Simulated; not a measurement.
# N6CdPd, r2SCAN +U with spin-orbit coupling: a self-consistent calculation at fixed positions

Program: an electronic-structure code (development build), plane waves with its own PAW datasets. The cell is a known structure type with other elements put in, then strained and with its atoms displaced. It was generated, and needn't be a real material.

## Input

Lengths are in Å, energies in eV and positions fractional. Keys for the starting density, mixing and convergence are left out.

```yaml
crystal:
  lattice:
    - [4.774439, -0.004115, -0.005608]
    - [-2.390783, 4.136779, 0.000363]
    - [-2.393703, 1.377636, 4.517408]
  atoms:
    - { symbol: "N", position: [0.235343, 0.080592, 0.749215] }
    - { symbol: "N", position: [0.921977, 0.411589, 0.745443] }
    - { symbol: "N", position: [0.560799, 0.730256, 0.758307] }
    - { symbol: "N", position: [0.751942, 0.926309, 0.23232] }
    - { symbol: "N", position: [0.071132, 0.596966, 0.247118] }
    - { symbol: "N", position: [0.404355, 0.225913, 0.240905] }
    - { symbol: Cd, position: [0.484398, 0.483587, 0.49843] }
    - { symbol: Pd, position: [0.998351, 0.99272, 0.99098], spin: 1, spin_axis: [0.17124, -0.98501, 0.02084] }
kpoints:
  mp_grid: { grid: [5, 5, 4], shift: [0.5, 0.5, 0.5] }
magnetization:
  noncollinear: true
  spin_orbit: true
scf:
  occupations: { method: gaussian, width: 0.0109 }
hamiltonian:
  pseudopotentials: { kind: paw_fr }
  xc: r2scan
  hubbard:
    projectors: all-electron-ortho-atomic
    sites: [{ species: Pd, l: d, u_eff: 1.57 }]
basis:
  ecutwfc: 500
```

## Result

- Free energy: -17523.5300 eV per cell, -2190.4412 eV per atom (its zero depends on the PAW datasets)
- Energy extrapolated to zero smearing: -17523.5300 eV per cell
- Valence electrons: 68
- k-points at the start of the run: 100
- Spin: spinor wavefunctions
- Total spin moment of the cell: about (0.0, 0.0, 0.0) μB

Electrons near each atom are the smooth valence density's integral over a sphere (radii in Å: N 1.02, Cd 1.40, Pd 1.40). The spheres may overlap, only waves up to 11 Å⁻¹ are summed, and the values aren't ionic charges. The spin moments are the program's own, under a smooth weight round each atom that overlaps its neighbours', so an atom can show some of a neighbour's spin and they needn't add up to the total.

| Atom | Electrons | Spin moment (x, y, z), μB |
|---|---|---|
| N 1 | 4.70 | 0.22, -1.27, 0.03 |
| N 2 | 4.58 | 0.21, -1.23, 0.03 |
| N 3 | 4.55 | -0.21, 1.23, -0.03 |
| N 4 | 4.55 | -0.23, 1.31, -0.03 |
| N 5 | 4.65 | -0.21, 1.24, -0.03 |
| N 6 | 4.59 | 0.22, -1.25, 0.03 |
| Cd 7 | 19.90 | 0.01, -0.03, 0.00 |
| Pd 8 | 18.89 | 0.01, -0.04, 0.00 |

Eigenvalues of the Hubbard occupation matrices (spin and orbital together):

- Pd 8 4d: 0.67 0.67 0.68 0.68 0.91 0.91 0.92 0.93 0.93 0.93

Long-wave Fourier components of the smooth valence density, as its integral over the cell times exp(-iG·r), in electrons:

| h k l | d, Å | Re | Im |
|---|---|---|---|
| 0 0 1 | 4.515 | -1.15 | 0.70 |
| 1 -1 -1 | 3.959 | -0.44 | -1.25 |
| 0 1 0 | 3.956 | -1.38 | -0.93 |
| 1 0 0 | 3.949 | -1.29 | -1.96 |
| 1 0 -1 | 3.531 | 26.4 | 1.14 |
| 1 -1 0 | 3.529 | 27.2 | -0.75 |
| 0 1 1 | 3.527 | 27.9 | 2.08 |
| 1 -1 -2 | 2.623 | 22.5 | -1.53 |
| 0 1 -1 | 2.621 | 22.5 | 2.14 |
| 1 0 1 | 2.616 | 22.5 | 2.10 |
| 1 -2 -1 | 2.389 | 12.5 | -2.47 |
| 2 -1 -1 | 2.387 | 12.3 | -0.29 |
| 1 1 0 | 2.385 | 13.0 | 2.14 |
| 1 0 -2 | 2.268 | -2.52 | -1.08 |

This state isn't known to be the ground state.
